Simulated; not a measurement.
# Si2, r2SCAN: a self-consistent calculation at fixed positions

Program: an electronic-structure code (development build), plane waves with its own PAW datasets. The cell is a known structure type with other elements put in, at an estimated volume. It was generated, and needn't be a real material.

## Input

Lengths are in Å, energies in eV and positions fractional. Keys for the starting density, mixing and convergence are left out.

```yaml
crystal:
  lattice:
    - [0.0, 2.726283, 2.726283]
    - [2.726283, 0.0, 2.726283]
    - [2.726283, 2.726283, 0.0]
  atoms:
    - { symbol: Si, position: [0.0, 0.0, 0.0] }
    - { symbol: Si, position: [0.25, 0.25, 0.25] }
kpoints:
  mp_grid: { grid: [6, 6, 6], shift: [0.0, 0.0, 0.0] }
magnetization:
  spin_polarized: false
scf:
  occupations: { method: gaussian, width: 0.097 }
  lower_state_search: "off"
hamiltonian:
  pseudopotentials: { kind: paw }
  xc: r2scan
basis:
  ecutwfc: 500
```

## Result

- Free energy: -1278.1116 eV per cell, -639.0558 eV per atom (its zero depends on the PAW datasets)
- Energy extrapolated to zero smearing: -1278.1116 eV per cell
- Valence electrons: 8
- k-points at the start of the run: 16
- Spin: not polarised

Electrons near each atom are the smooth valence density's integral over a sphere (radii in Å: Si 1.40). The spheres may overlap, only waves up to 11 Å⁻¹ are summed, and the values aren't ionic charges.

| Atom | Electrons |
|---|---|
| Si 1 | 3.56 |
| Si 2 | 3.56 |

Long-wave Fourier components of the smooth valence density, as its integral over the cell times exp(-iG·r), in electrons:

| h k l | d, Å | Re | Im |
|---|---|---|---|
| 0 1 0 | 3.148 | 1.26 | -1.26 |
| 1 0 0 | 3.148 | 1.26 | -1.26 |
| 1 1 1 | 3.148 | 1.26 | 1.26 |
| 0 0 1 | 3.148 | 1.26 | -1.26 |
| 1 2 1 | 1.928 | -0.09 | 0.00 |
| 1 -1 0 | 1.928 | -0.09 | 0.00 |
| 2 1 1 | 1.928 | -0.09 | 0.00 |
| 0 1 -1 | 1.928 | -0.09 | 0.00 |
| 1 0 -1 | 1.928 | -0.09 | 0.00 |
| 1 1 2 | 1.928 | -0.09 | 0.00 |
| 0 2 1 | 1.644 | -0.26 | -0.26 |
| 1 2 0 | 1.644 | -0.26 | -0.26 |
| 1 2 2 | 1.644 | -0.26 | 0.26 |
| 1 -1 1 | 1.644 | -0.26 | 0.26 |

This state isn't known to be the ground state.
